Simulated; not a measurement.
# F6TlCs3, r2SCAN: a self-consistent calculation at fixed positions

Program: an electronic-structure code (development build), plane waves with its own PAW datasets. The cell is disordered. It was generated, and needn't be a real material.

## Input

Lengths are in Å, energies in eV and positions fractional. Keys for the starting density, mixing and convergence are left out.

```yaml
crystal:
  lattice:
    - [6.821945, -0.161354, -0.291407]
    - [-1.056635, 5.365999, 0.274314]
    - [-0.715206, 0.231971, 6.588635]
  atoms:
    - { symbol: F, position: [0.03511, 0.403917, 0.669409] }
    - { symbol: F, position: [0.643451, 0.379899, 0.1096] }
    - { symbol: F, position: [0.449387, 0.685956, 0.739194] }
    - { symbol: F, position: [0.110306, 0.726264, 0.378263] }
    - { symbol: Tl, position: [0.972038, 0.993457, 0.802995] }
    - { symbol: F, position: [0.95496, 0.533437, 0.870918] }
    - { symbol: F, position: [0.251556, 0.477477, 0.843604] }
    - { symbol: Cs, position: [0.454734, 0.802111, 0.159129] }
    - { symbol: Cs, position: [0.546738, 0.231068, 0.636941] }
    - { symbol: Cs, position: [0.014133, 0.212731, 0.276193] }
kpoints:
  mp_grid: { grid: [3, 4, 3], shift: [0.5, 0.5, 0.5] }
magnetization:
  spin_polarized: false
scf:
  occupations: { method: methfessel_paxton, width: 0.0111 }
  lower_state_search: "off"
hamiltonian:
  pseudopotentials: { kind: paw }
  xc: r2scan
basis:
  ecutwfc: 500
```

## Result

- Free energy: -33371.8055 eV per cell, -3337.1805 eV per atom (its zero depends on the PAW datasets)
- Energy extrapolated to zero smearing: -33371.8055 eV per cell
- Valence electrons: 82
- k-points at the start of the run: 18
- Spin: not polarised

Electrons near each atom are the smooth valence density's integral over a sphere (radii in Å: F 0.96, Tl 1.40, Cs 1.40). The spheres may overlap, only waves up to 11 Å⁻¹ are summed, and the values aren't ionic charges.

| Atom | Electrons |
|---|---|
| F 1 | 6.63 |
| F 2 | 6.66 |
| F 3 | 6.60 |
| F 4 | 6.67 |
| Tl 5 | 11.16 |
| F 6 | 6.64 |
| F 7 | 6.56 |
| Cs 8 | 6.69 |
| Cs 9 | 6.68 |
| Cs 10 | 6.70 |

Long-wave Fourier components of the smooth valence density, as its integral over the cell times exp(-iG·r), in electrons:

| h k l | d, Å | Re | Im |
|---|---|---|---|
| 1 0 0 | 6.607 | 12.2 | -5.97 |
| 0 0 1 | 6.537 | 6.80 | 16.9 |
| 0 1 0 | 5.329 | -12.6 | -0.80 |
| 1 0 -1 | 4.988 | -5.28 | -2.44 |
| 1 -1 0 | 4.641 | -8.11 | 9.12 |
| 1 0 1 | 4.368 | 0.59 | 11.3 |
| 0 1 1 | 4.290 | -3.42 | -5.83 |
| 1 -1 -1 | 4.102 | 14.3 | -3.62 |
| 0 1 -1 | 3.987 | -5.81 | 6.31 |
| 1 1 0 | 3.785 | 10.5 | 0.45 |
| 1 -1 1 | 3.531 | -6.95 | 5.33 |
| 1 1 -1 | 3.308 | 7.93 | 1.13 |
| 2 0 0 | 3.304 | 25.4 | -5.35 |
| 0 0 2 | 3.269 | -20.9 | 4.48 |

This state isn't known to be the ground state.
